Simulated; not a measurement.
# MgN2Be2, PBE: a self-consistent calculation at fixed positions

Program: an electronic-structure code (development build), plane waves with its own PAW datasets. The cell is strained, with displaced atoms. It was generated, and needn't be a real material.

## Input

Lengths are in Å, energies in eV and positions fractional. Keys for the starting density, mixing and convergence are left out.

```yaml
crystal:
  lattice:
    - [1.465707, 2.532629, 0.022225]
    - [-1.504544, 2.555052, 0.047548]
    - [-0.043597, 0.069354, 4.912002]
  atoms:
    - { symbol: Mg, position: [0.995215, 0.99011, 0.999322] }
    - { symbol: "N", position: [0.334426, 0.328421, 0.281646] }
    - { symbol: "N", position: [0.674532, 0.670025, 0.727095] }
    - { symbol: Be, position: [0.343407, 0.343922, 0.61966] }
    - { symbol: Be, position: [0.657776, 0.672105, 0.380307] }
kpoints:
  mp_grid: { grid: [7, 7, 4], shift: [0.5, 0.5, 0.5] }
magnetization:
  spin_polarized: false
scf:
  occupations: { method: fermi_dirac }
  lower_state_search: "off"
hamiltonian:
  pseudopotentials: { kind: paw }
  xc: pbe
basis:
  ecutwfc: 420
```

## Result

- Free energy: -2882.3078 eV per cell, -576.4616 eV per atom (its zero depends on the PAW datasets)
- Energy extrapolated to zero smearing: -2882.3078 eV per cell
- Valence electrons: 24
- k-points at the start of the run: 98
- Spin: not polarised

Electrons near each atom are the smooth valence density's integral over a sphere (radii in Å: Mg 1.40, N 1.02, Be 1.31). The spheres may overlap, only waves up to 11 Å⁻¹ are summed, and the values aren't ionic charges.

| Atom | Electrons |
|---|---|
| Mg 1 | 9.77 |
| N 2 | 5.18 |
| N 3 | 5.17 |
| Be 4 | 3.86 |
| Be 5 | 3.81 |

Long-wave Fourier components of the smooth valence density, as the integral over the cell of the density times exp(-iG·r), in electrons:

| h k l | d, Å | Re | Im |
|---|---|---|---|
| 0 0 1 | 4.910 | 5.16 | 0.08 |
| 0 1 0 | 2.581 | 3.26 | 0.42 |
| 1 0 0 | 2.548 | 3.24 | 0.28 |
| 1 1 0 | 2.543 | 2.96 | 0.71 |
| 0 0 2 | 2.455 | 1.05 | 0.37 |
| 0 1 1 | 2.312 | 2.53 | 0.49 |
| 1 1 1 | 2.284 | 11.0 | 0.36 |
| 1 0 -1 | 2.262 | 11.1 | 0.16 |
| 1 0 1 | 2.261 | 2.59 | 0.45 |
| 0 1 -1 | 2.258 | 11.0 | 0.53 |
| 1 1 -1 | 2.233 | 2.78 | 0.50 |
| 0 1 2 | 1.805 | 7.82 | 0.26 |
| 1 1 2 | 1.791 | 6.11 | 0.46 |
| 1 0 -2 | 1.769 | 5.81 | 0.13 |

This state isn't known to be the ground state.
